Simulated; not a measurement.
# FeGaTi, a composed functional: a self-consistent calculation at fixed positions

Program: an electronic-structure code (development build), plane waves with its own PAW datasets. The cell is a known structure type with other elements put in, then strained and with its atoms displaced. It was generated, and needn't be a real material.

## Input

Lengths are in Å, energies in eV and positions fractional. Keys for the starting density, mixing and convergence are left out.

```yaml
crystal:
  lattice:
    - [-0.067088, 3.165404, 3.062326]
    - [3.067759, -0.045442, 3.04068]
    - [3.02259, 3.09859, -0.000273]
  atoms:
    - { symbol: Fe, position: [0.061206, 0.947444, 0.915187], spin: 4.0 }
    - { symbol: Ga, position: [0.534111, 0.490383, 0.501061] }
    - { symbol: Ti, position: [0.164746, 0.29888, 0.293447], spin: 1.0 }
kpoints:
  mp_grid: { grid: [3, 3, 3], shift: [0, 0, 0] }
magnetization:
  spin_polarized: true
scf:
  occupations: { method: gaussian, width: 0.0696 }
hamiltonian:
  pseudopotentials: { kind: paw }
  xc:
    exchange: hjs_pbesol
    correlation: pbesol
    exx: { coeff: 0.16, omega: 0.251 }
basis:
  ecutwfc: 420
```

## Result

The hybrid ran on the mesh above. Its free energy and density were then corrected to a 5×5×5 mesh, by adding the change that a PBEsol run showed between the two meshes.

- Free energy: -10679.8951 eV per cell, -3559.9650 eV per atom (its zero depends on the PAW datasets)
- Valence electrons: 41
- k-points at the start of the run: 14
- Spin: collinear
- Total spin moment of the cell: about 1.0 μB

Electrons near each atom are the smooth valence density's integral over a sphere (radii in Å: Fe 1.40, Ga 1.40, Ti 1.40). The spheres may overlap, only waves up to 11 Å⁻¹ are summed, and the values aren't ionic charges. The spin moments are the program's own, from other spheres that don't overlap.

| Atom | Electrons | Spin moment, μB |
|---|---|---|
| Fe 1 | 15.45 | 2.52 |
| Ga 2 | 12.12 | -0.08 |
| Ti 3 | 11.08 | -1.09 |

Long-wave Fourier components of the smooth valence density, as its integral over the cell times exp(-iG·r), in electrons:

| h k l | d, Å | Re | Im |
|---|---|---|---|
| 1 0 0 | 3.632 | 6.17 | -9.66 |
| 0 1 0 | 3.598 | -0.64 | -4.37 |
| 0 0 1 | 3.531 | -1.45 | -1.42 |
| 1 1 1 | 3.530 | 1.63 | 15.4 |
| 1 0 1 | 3.153 | 13.4 | -2.31 |
| 0 1 1 | 3.077 | 10.4 | 13.5 |
| 1 1 0 | 3.051 | 13.3 | -3.76 |
| 1 -1 0 | 2.243 | 17.9 | -4.05 |
| 2 1 1 | 2.200 | 20.9 | 0.71 |
| 0 1 -1 | 2.186 | 21.6 | -1.51 |
| 1 0 -1 | 2.174 | 16.4 | -4.90 |
| 1 1 2 | 2.164 | 17.1 | 4.73 |
| 1 2 1 | 2.159 | 18.6 | 3.94 |
| 2 0 1 | 1.915 | -1.41 | 4.10 |

This state isn't known to be the ground state.
